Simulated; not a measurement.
# Cs2Sr2F12, r2SCAN: a self-consistent calculation at fixed positions

Program: an electronic-structure code (development build), plane waves with its own PAW datasets. The cell is a slab in vacuum. It was generated, and needn't be a real material.

## Input

Lengths are in Å, energies in eV and positions fractional. Keys for the starting density, mixing and convergence are left out.

```yaml
crystal:
  lattice:
    - [9.616393, 0.0, 0.0]
    - [-2.186173, 7.162545, 0.0]
    - [0.0, 0.0, 20.99465042]
  atoms:
    - { symbol: Cs, position: [0.426685, 0.850835, 0.4803436] }
    - { symbol: Cs, position: [0.130096, 0.410538, 0.57264052] }
    - { symbol: Sr, position: [0.78676, 0.118307, 0.52941401] }
    - { symbol: Sr, position: [0.060073, 0.525226, 0.41972884] }
    - { symbol: F, position: [0.678579, 0.664904, 0.50825485] }
    - { symbol: F, position: [0.477616, 0.073667, 0.59513496] }
    - { symbol: F, position: [0.901499, 0.55137, 0.54505766] }
    - { symbol: F, position: [0.097241, 0.137978, 0.46287242] }
    - { symbol: F, position: [0.783561, 0.980997, 0.43917695] }
    - { symbol: F, position: [0.830471, 0.555193, 0.40932036] }
    - { symbol: F, position: [0.121806, 0.745602, 0.48736288] }
    - { symbol: F, position: [0.941587, 0.957216, 0.56260255] }
    - { symbol: F, position: [0.345039, 0.09314, 0.40486504] }
    - { symbol: F, position: [0.271264, 0.454094, 0.43912562] }
    - { symbol: F, position: [0.442333, 0.458613, 0.57328677] }
    - { symbol: F, position: [0.603931, 0.267736, 0.4891608] }
kpoints:
  mp_grid: { grid: [2, 3, 1], shift: [0.0, 0.5, 0.0] }
magnetization:
  spin_polarized: false
scf:
  occupations: { method: fermi_dirac }
  lower_state_search: "off"
hamiltonian:
  pseudopotentials: { kind: paw }
  xc: r2scan
efield:
  axis: 3
  dipole_correction: true
basis:
  ecutwfc: 500
```

## Result

- Free energy: -28187.6183 eV per cell, -1761.7261 eV per atom (its zero depends on the PAW datasets)
- Energy extrapolated to zero smearing: -28186.9852 eV per cell
- Valence electrons: 122
- k-points at the start of the run: 4
- Spin: not polarised

Electrons near each atom are the smooth valence density's integral over a sphere (radii in Å: Cs 1.40, Sr 1.40, F 0.96). The spheres may overlap, only waves up to 11 Å⁻¹ are summed, and the values aren't ionic charges.

| Atom | Electrons |
|---|---|
| Cs 1 | 6.68 |
| Cs 2 | 6.68 |
| Sr 3 | 8.09 |
| Sr 4 | 8.16 |
| F 5 | 6.35 |
| F 6 | 6.47 |
| F 7 | 6.49 |
| F 8 | 6.43 |
| F 9 | 6.60 |
| F 10 | 6.53 |
| F 11 | 6.65 |
| F 12 | 6.56 |
| F 13 | 6.43 |
| F 14 | 6.59 |
| F 15 | 6.42 |
| F 16 | 6.47 |

Long-wave Fourier components of the smooth valence density, as its integral over the cell times exp(-iG·r), in electrons:

| h k l | d, Å | Re | Im |
|---|---|---|---|
| 0 0 1 | 20.995 | -112 | -3.71 |
| 0 0 2 | 10.497 | 85.7 | 6.28 |
| 1 0 0 | 9.197 | 9.14 | 1.33 |
| 1 0 1 | 8.425 | -11.4 | -6.69 |
| 1 0 -1 | 8.425 | -6.04 | 1.91 |
| 0 1 0 | 7.162 | -4.56 | -4.89 |
| 0 0 3 | 6.998 | -50.6 | -7.00 |
| 1 0 2 | 6.918 | 12.9 | 11.9 |
| 1 0 -2 | 6.918 | 2.05 | -1.70 |
| 0 1 1 | 6.779 | 6.11 | 5.65 |
| 0 1 -1 | 6.779 | 1.55 | 1.55 |
| 1 -1 0 | 6.674 | -5.92 | -0.17 |
| 1 -1 1 | 6.360 | 2.24 | 1.86 |
| 1 -1 -1 | 6.360 | 7.78 | -3.29 |

This state isn't known to be the ground state.
